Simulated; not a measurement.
# BaSnCu2Se4, PBE: a self-consistent calculation at fixed positions

Program: an electronic-structure code (development build), plane waves with its own PAW datasets. The cell is a known structure type with other elements put in, then strained and with its atoms displaced. It was generated, and needn't be a real material.

## Input

Lengths are in Å, energies in eV and positions fractional. Keys for the starting density, mixing and convergence are left out.

```yaml
crystal:
  lattice:
    - [-3.425345, 3.637866, 4.210576]
    - [3.435753, -3.68185, 4.259021]
    - [3.498966, 3.751701, -4.250139]
  atoms:
    - { symbol: Ba, position: [0.002184, 0.021154, 0.010449] }
    - { symbol: Sn, position: [0.504637, 0.508964, 0.005092] }
    - { symbol: Cu, position: [0.683484, 0.181583, 0.495582] }
    - { symbol: Cu, position: [0.305441, 0.796072, 0.498447] }
    - { symbol: Se, position: [0.536422, 0.532956, 0.402534] }
    - { symbol: Se, position: [0.134818, 0.139912, 0.605638] }
    - { symbol: Se, position: [0.481276, 0.877466, 0.007967] }
    - { symbol: Se, position: [0.882384, 0.47881, 0.992475] }
kpoints:
  mp_grid: { grid: [3, 4, 4], shift: [0.5, 0.0, 0.5] }
magnetization:
  spin_polarized: false
scf:
  occupations: { method: fermi_dirac }
  lower_state_search: "off"
hamiltonian:
  pseudopotentials: { kind: paw }
  xc: pbe
basis:
  ecutwfc: 420
```

## Result

- Free energy: -47105.4703 eV per cell, -5888.1838 eV per atom (its zero depends on the PAW datasets)
- Energy extrapolated to zero smearing: -47105.4684 eV per cell
- Valence electrons: 126
- k-points at the start of the run: 24
- Spin: not polarised

Electrons near each atom are the smooth valence density's integral over a sphere (radii in Å: Ba 1.40, Sn 1.40, Cu 1.40, Se 1.40). The spheres may overlap, only waves up to 11 Å⁻¹ are summed, and the values aren't ionic charges.

| Atom | Electrons |
|---|---|
| Ba 1 | 7.31 |
| Sn 2 | 12.42 |
| Cu 3 | 18.20 |
| Cu 4 | 18.17 |
| Se 5 | 15.04 |
| Se 6 | 15.03 |
| Se 7 | 15.09 |
| Se 8 | 15.04 |

Long-wave Fourier components of the smooth valence density, as the integral over the cell of the density times exp(-iG·r), in electrons:

| h k l | d, Å | Re | Im |
|---|---|---|---|
| 0 1 -1 | 5.597 | -25.2 | 1.02 |
| 1 0 0 | 5.538 | -25.6 | 0.27 |
| 0 1 0 | 5.372 | -1.10 | 0.58 |
| 1 0 -1 | 5.358 | 0.58 | -0.77 |
| 0 0 1 | 5.107 | -11.2 | -0.89 |
| 1 -1 0 | 5.006 | -11.5 | 2.92 |
| 1 1 -1 | 4.235 | -37.9 | -0.50 |
| 1 -1 1 | 3.694 | 6.47 | 0.56 |
| 1 -1 -1 | 3.467 | 5.53 | -0.49 |
| 1 1 -2 | 3.268 | 30.1 | -32.4 |
| 1 1 0 | 3.251 | 28.5 | -32.9 |
| 0 2 -1 | 3.248 | 34.8 | 35.3 |
| 2 0 -1 | 3.219 | 35.3 | 35.3 |
| 0 1 -2 | 3.073 | 9.69 | 24.2 |

This state isn't known to be the ground state.
